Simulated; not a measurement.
# HEr3, PBE: a self-consistent calculation at fixed positions

Program: an electronic-structure code (development build), plane waves with its own PAW datasets. The cell is a known structure type with other elements put in, at an estimated volume. It was generated, and needn't be a real material.

## Input

Lengths are in Å, energies in eV and positions fractional. Keys for the starting density, mixing and convergence are left out.

```yaml
crystal:
  lattice:
    - [4.34672126, 0.0, 0.0]
    - [0.0, 4.34672126, 0.0]
    - [0.0, 0.0, 4.34672126]
  atoms:
    - { symbol: H, position: [0.0, 0.0, 0.0], spin: 0.0 }
    - { symbol: Er, position: [0.0, 0.5, 0.5], spin: 3.0 }
    - { symbol: Er, position: [0.5, 0.0, 0.5], spin: 3.0 }
    - { symbol: Er, position: [0.5, 0.5, 0.0], spin: 3.0 }
kpoints:
  mp_grid: { grid: [4, 4, 4], shift: [0.0, 0.0, 0.0] }
magnetization:
  spin_polarized: true
scf:
  occupations: { method: fermi_dirac }
hamiltonian:
  pseudopotentials: { kind: paw }
  xc: pbe
basis:
  ecutwfc: 420
```

## Result

- Free energy: -36274.5476 eV per cell, -9068.6369 eV per atom (its zero depends on the PAW datasets)
- Energy extrapolated to zero smearing: -36274.3160 eV per cell
- Valence electrons: 67
- k-points at the start of the run: 36 (the crystal's symmetry wasn't imposed)
- Spin: collinear
- Total spin moment of the cell: about 7.8 μB

Electrons near each atom are the smooth valence density's integral over a sphere (radii in Å: H 0.66, Er 1.40). The spheres may overlap, only waves up to 11 Å⁻¹ are summed, and the values aren't ionic charges. The spin moments are the program's own, from other spheres that don't overlap.

| Atom | Electrons | Spin moment, μB |
|---|---|---|
| H 1 | 0.49 | 0.00 |
| Er 2 | 20.21 | 2.54 |
| Er 3 | 20.21 | 2.54 |
| Er 4 | 20.21 | 2.54 |

Long-wave Fourier components of the smooth valence density, as its integral over the cell times exp(-iG·r), in electrons:

| h k l | d, Å | Re | Im |
|---|---|---|---|
| 0 0 1 | 4.347 | -16.8 | 0.00 |
| 0 1 0 | 4.347 | -16.8 | 0.00 |
| 1 0 0 | 4.347 | -16.8 | 0.00 |
| 0 1 1 | 3.074 | -13.9 | 0.00 |
| 0 1 -1 | 3.074 | -13.9 | 0.00 |
| 1 0 1 | 3.074 | -13.9 | 0.00 |
| 1 0 -1 | 3.074 | -13.9 | 0.00 |
| 1 1 0 | 3.074 | -13.9 | 0.00 |
| 1 -1 0 | 3.074 | -13.9 | 0.00 |
| 1 1 1 | 2.510 | 38.6 | 0.00 |
| 1 1 -1 | 2.510 | 38.6 | 0.00 |
| 1 -1 1 | 2.510 | 38.6 | 0.00 |
| 1 -1 -1 | 2.510 | 38.6 | 0.00 |
| 0 0 2 | 2.173 | 34.0 | 0.00 |

This state isn't known to be the ground state. An open f shell has many self-consistent states, and a run often ends in a higher one.
